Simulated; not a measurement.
# F6TlCs3, PBE with spin-orbit coupling: a self-consistent calculation at fixed positions

Program: an electronic-structure code (development build), plane waves with its own PAW datasets. The cell is strained, with displaced atoms. It was generated, and needn't be a real material.

## Input

Lengths are in Å, energies in eV and positions fractional. Keys for the starting density, mixing and convergence are left out.

```yaml
crystal:
  lattice:
    - [-0.006396, 6.612115, 0.009893]
    - [6.612114, -0.006396, -0.000509]
    - [3.303221, 3.295837, -4.693722]
  atoms:
    - { symbol: F, position: [0.01137, 0.285589, 0.986306] }
    - { symbol: F, position: [0.270314, 0.004751, 0.001542] }
    - { symbol: F, position: [0.995622, 0.70537, 0.008843] }
    - { symbol: F, position: [0.728538, 0.014117, 0.971804] }
    - { symbol: Tl, position: [0.996763, 0.017742, 0.994961] }
    - { symbol: F, position: [0.201422, 0.219906, 0.599735] }
    - { symbol: F, position: [0.783315, 0.804255, 0.413637] }
    - { symbol: Cs, position: [0.504302, 0.48537, 0.010822] }
    - { symbol: Cs, position: [0.737673, 0.252389, 0.509355] }
    - { symbol: Cs, position: [0.249451, 0.762846, 0.504183] }
kpoints:
  mp_grid: { grid: [4, 4, 4], shift: [0.5, 0.5, 0.5] }
magnetization:
  noncollinear: true
  spin_orbit: true
scf:
  occupations: { method: methfessel_paxton, width: 0.0793 }
hamiltonian:
  pseudopotentials: { kind: paw_fr }
  xc: pbe
basis:
  ecutwfc: 420
```

## Result

- Free energy: -33354.6138 eV per cell, -3335.4614 eV per atom (its zero depends on the PAW datasets)
- Energy extrapolated to zero smearing: -33354.6138 eV per cell
- Valence electrons: 82
- k-points at the start of the run: 32
- Spin: spinor wavefunctions, with every site's spin moment under 0.01 μB

Electrons near each atom are the smooth valence density's integral over a sphere (radii in Å: F 0.96, Tl 1.40, Cs 1.40). The spheres may overlap, only waves up to 11 Å⁻¹ are summed, and the values aren't ionic charges.

| Atom | Electrons |
|---|---|
| F 1 | 6.93 |
| F 2 | 6.86 |
| F 3 | 6.76 |
| F 4 | 6.84 |
| Tl 5 | 13.38 |
| F 6 | 6.84 |
| F 7 | 6.77 |
| Cs 8 | 6.70 |
| Cs 9 | 6.74 |
| Cs 10 | 6.73 |

Long-wave Fourier components of the smooth valence density, as its integral over the cell times exp(-iG·r), in electrons:

| h k l | d, Å | Re | Im |
|---|---|---|---|
| 1 0 0 | 5.415 | 18.6 | 0.25 |
| 0 1 1 | 5.408 | 18.9 | -1.17 |
| 0 1 0 | 5.407 | 17.9 | -2.80 |
| 1 0 1 | 5.400 | 19.0 | 0.75 |
| 0 0 1 | 4.698 | 19.0 | 2.10 |
| 1 -1 0 | 4.680 | 12.0 | 1.18 |
| 1 1 1 | 4.671 | 11.4 | -1.03 |
| 1 -1 -1 | 3.319 | 6.31 | -0.02 |
| 1 1 0 | 3.316 | 3.55 | -0.15 |
| 1 -1 1 | 3.312 | 2.47 | -0.25 |
| 1 1 2 | 3.309 | 3.86 | -0.50 |
| 0 2 1 | 3.306 | 30.8 | -5.40 |
| 2 0 1 | 3.306 | 30.8 | -0.29 |
| 1 0 -1 | 2.834 | 6.47 | -1.23 |

This state isn't known to be the ground state.
